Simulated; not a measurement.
# Ge3SiFe4, a composed functional: a self-consistent calculation at fixed positions

Program: an electronic-structure code (development build), plane waves with its own PAW datasets. The cell is a crystal's, with a point defect. It was generated, and needn't be a real material.

## Input

Lengths are in Å, energies in eV and positions fractional. Keys for the starting density, mixing and convergence are left out.

```yaml
crystal:
  lattice:
    - [4.661007, 0.117071, -0.053663]
    - [0.117071, 4.606747, -0.028482]
    - [-0.053663, -0.028482, 4.618198]
  atoms:
    - { symbol: Ge, position: [0.84297, 0.835428, 0.851844] }
    - { symbol: Si, position: [0.654045, 0.163279, 0.328206] }
    - { symbol: Ge, position: [0.349653, 0.657356, 0.153127] }
    - { symbol: Ge, position: [0.158384, 0.341831, 0.652331] }
    - { symbol: Fe, position: [0.138852, 0.131204, 0.119408] }
    - { symbol: Fe, position: [0.368312, 0.85384, 0.635048] }
    - { symbol: Fe, position: [0.636857, 0.368189, 0.875154] }
    - { symbol: Fe, position: [0.857975, 0.63564, 0.359363] }
kpoints:
  mp_grid: { grid: [2, 2, 2], shift: [0, 0, 0] }
magnetization:
  spin_polarized: false
scf:
  occupations: { method: fermi_dirac, width: 0.0713 }
hamiltonian:
  pseudopotentials: { kind: paw }
  xc:
    exchange: hjs_pbesol
    correlation: pbesol
    exx: { coeff: 0.269, omega: 0.172 }
basis:
  ecutwfc: 420
```

## Result

The hybrid ran on the mesh above. Its free energy and density were then corrected to a 4×4×4 mesh, by adding the change that a PBEsol run showed between the two meshes.

- Free energy: -31253.3561 eV per cell, -3906.6695 eV per atom (its zero depends on the PAW datasets)
- Valence electrons: 110
- k-points at the start of the run: 8
- Spin: not polarised

Electrons near each atom are the smooth valence density's integral over a sphere (radii in Å: Ge 1.40, Si 1.40, Fe 1.40). The spheres may overlap, only waves up to 11 Å⁻¹ are summed, and the values aren't ionic charges.

| Atom | Electrons |
|---|---|
| Ge 1 | 13.36 |
| Si 2 | 3.61 |
| Ge 3 | 13.42 |
| Ge 4 | 13.32 |
| Fe 5 | 16.19 |
| Fe 6 | 16.10 |
| Fe 7 | 16.26 |
| Fe 8 | 16.19 |

Long-wave Fourier components of the smooth valence density, as its integral over the cell times exp(-iG·r), in electrons:

| h k l | d, Å | Re | Im |
|---|---|---|---|
| 1 0 0 | 4.656 | 3.82 | -7.13 |
| 0 0 1 | 4.617 | 7.83 | 7.31 |
| 0 1 0 | 4.602 | -6.28 | 9.07 |
| 1 1 0 | 3.358 | -3.28 | -15.1 |
| 1 0 -1 | 3.316 | 2.21 | 12.8 |
| 0 1 -1 | 3.278 | -2.78 | -13.4 |
| 1 0 1 | 3.242 | -6.60 | -4.02 |
| 0 1 1 | 3.241 | 9.13 | -5.58 |
| 1 -1 0 | 3.194 | 9.99 | -5.21 |
| 1 1 -1 | 2.748 | 26.1 | 3.66 |
| 1 1 1 | 2.684 | 14.3 | 3.43 |
| 1 -1 -1 | 2.636 | 15.6 | 1.97 |
| 1 -1 1 | 2.617 | 13.0 | -6.00 |
| 2 0 0 | 2.328 | -15.1 | 7.53 |

This state isn't known to be the ground state.
